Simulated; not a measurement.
# La2Ru2As2O2, r2SCAN: a self-consistent calculation at fixed positions

Program: an electronic-structure code (development build), plane waves with its own PAW datasets. The cell is a known structure type with other elements put in, at an estimated volume. It was generated, and needn't be a real material.

## Input

Lengths are in Å, energies in eV and positions fractional. Keys for the starting density, mixing and convergence are left out.

```yaml
crystal:
  lattice:
    - [4.160174, 0.0, 0.0]
    - [0.0, 4.160174, 0.0]
    - [0.0, 0.0, 8.341244]
  atoms:
    - { symbol: La, position: [0.25, 0.25, 0.13338] }
    - { symbol: La, position: [0.75, 0.75, 0.86662] }
    - { symbol: Ru, position: [0.75, 0.25, 0.5] }
    - { symbol: Ru, position: [0.25, 0.75, 0.5] }
    - { symbol: As, position: [0.25, 0.25, 0.6664] }
    - { symbol: As, position: [0.75, 0.75, 0.3336] }
    - { symbol: O, position: [0.75, 0.25, 0.0] }
    - { symbol: O, position: [0.25, 0.75, 0.0] }
kpoints:
  mp_grid: { grid: [4, 4, 2], shift: [0.0, 0.0, 0.0] }
magnetization:
  spin_polarized: false
scf:
  occupations: { method: fermi_dirac }
  lower_state_search: "off"
hamiltonian:
  pseudopotentials: { kind: paw }
  xc: r2scan
basis:
  ecutwfc: 500
```

## Result

- Free energy: -35188.4034 eV per cell, -4398.5504 eV per atom (its zero depends on the PAW datasets)
- Energy extrapolated to zero smearing: -35188.3817 eV per cell
- Valence electrons: 96
- k-points at the start of the run: 12
- Spin: not polarised

Electrons near each atom are the smooth valence density's integral over a sphere (radii in Å: La 1.40, Ru 1.40, As 1.40, O 0.95). The spheres may overlap, only waves up to 11 Å⁻¹ are summed, and the values aren't ionic charges.

| Atom | Electrons |
|---|---|
| La 1 | 8.27 |
| La 2 | 8.27 |
| Ru 3 | 15.23 |
| Ru 4 | 15.23 |
| As 5 | 14.37 |
| As 6 | 14.37 |
| O 7 | 5.76 |
| O 8 | 5.76 |

Long-wave Fourier components of the smooth valence density, as its integral over the cell times exp(-iG·r), in electrons:

| h k l | d, Å | Re | Im |
|---|---|---|---|
| 0 0 1 | 8.341 | -19.8 | 0.00 |
| 0 0 2 | 4.171 | 21.8 | 0.00 |
| 0 1 1 | 3.723 | 11.6 | 0.00 |
| 0 1 -1 | 3.723 | -11.6 | 0.00 |
| 1 0 1 | 3.723 | 11.6 | 0.00 |
| 1 0 -1 | 3.723 | -11.6 | 0.00 |
| 0 1 2 | 2.945 | -25.0 | 0.00 |
| 0 1 -2 | 2.945 | 25.0 | 0.00 |
| 1 0 2 | 2.945 | -25.0 | 0.00 |
| 1 0 -2 | 2.945 | 25.0 | 0.00 |
| 1 1 0 | 2.942 | 0.40 | 0.00 |
| 1 -1 0 | 2.942 | -0.40 | 0.00 |
| 0 0 3 | 2.780 | 4.22 | 0.00 |
| 1 1 1 | 2.774 | -4.38 | 0.00 |

This state isn't known to be the ground state.
